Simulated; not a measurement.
# Cs2Cl6Sn, a composed functional: a self-consistent calculation at fixed positions

Program: an electronic-structure code (development build), plane waves with its own PAW datasets. The cell is strained, with displaced atoms. It was generated, and needn't be a real material.

## Input

Lengths are in Å, energies in eV and positions fractional. Keys for the starting density, mixing and convergence are left out.

```yaml
crystal:
  lattice:
    - [0.052942, 5.542193, 5.379107]
    - [5.208539, 0.109427, 5.322622]
    - [5.222791, 5.499959, 0.095176]
  atoms:
    - { symbol: Cs, position: [0.2571, 0.250304, 0.236964] }
    - { symbol: Cs, position: [0.758278, 0.747646, 0.752355] }
    - { symbol: Cl, position: [0.73474, 0.266703, 0.24028] }
    - { symbol: Cl, position: [0.239753, 0.750867, 0.24544] }
    - { symbol: Cl, position: [0.242603, 0.769275, 0.759196] }
    - { symbol: Cl, position: [0.772667, 0.225186, 0.76919] }
    - { symbol: Cl, position: [0.238737, 0.238231, 0.762469] }
    - { symbol: Cl, position: [0.771288, 0.747756, 0.234071] }
    - { symbol: Sn, position: [0.984784, 0.017311, 0.007077] }
kpoints:
  mp_grid: { grid: [2, 2, 2], shift: [0, 0, 0] }
magnetization:
  spin_polarized: false
scf:
  occupations: { method: fermi_dirac }
hamiltonian:
  pseudopotentials: { kind: paw }
  xc: { exchange: pbesol, correlation: pbesol, exx: { coeff: 0.07 } }
basis:
  ecutwfc: 420
```

## Result

The hybrid ran on the mesh above. Its free energy and density were then corrected to a 3×3×3 mesh, by adding the change that a PBEsol run showed between the two meshes.

- Free energy: -23532.5687 eV per cell, -2614.7299 eV per atom (its zero depends on the PAW datasets)
- Valence electrons: 74
- k-points at the start of the run: 8
- Spin: not polarised

Electrons near each atom are the smooth valence density's integral over a sphere (radii in Å: Cs 1.40, Cl 1.28, Sn 1.40). The spheres may overlap, only waves up to 11 Å⁻¹ are summed, and the values aren't ionic charges.

| Atom | Electrons |
|---|---|
| Cs 1 | 6.67 |
| Cs 2 | 6.67 |
| Cl 3 | 6.15 |
| Cl 4 | 6.13 |
| Cl 5 | 6.16 |
| Cl 6 | 6.19 |
| Cl 7 | 6.16 |
| Cl 8 | 6.15 |
| Sn 9 | 12.04 |

Long-wave Fourier components of the smooth valence density, as the integral over the cell of the density times exp(-iG·r), in electrons:

| h k l | d, Å | Re | Im |
|---|---|---|---|
| 1 1 1 | 6.236 | 14.0 | -0.68 |
| 1 0 0 | 6.153 | 13.9 | 0.92 |
| 0 0 1 | 6.092 | 15.0 | -0.52 |
| 0 1 0 | 6.071 | 12.9 | -1.08 |
| 1 0 1 | 5.464 | 10.6 | 2.32 |
| 1 1 0 | 5.302 | 10.5 | 0.15 |
| 0 1 1 | 5.189 | 10.3 | 0.02 |
| 2 1 1 | 3.860 | 9.29 | 0.66 |
| 1 1 2 | 3.786 | 9.11 | 0.42 |
| 0 1 -1 | 3.753 | 9.01 | -3.27 |
| 1 -1 0 | 3.740 | 8.92 | 0.12 |
| 1 2 1 | 3.721 | 8.84 | -0.23 |
| 1 0 -1 | 3.695 | 8.83 | 0.43 |
| 2 1 2 | 3.310 | 8.98 | 0.21 |

This state isn't known to be the ground state.
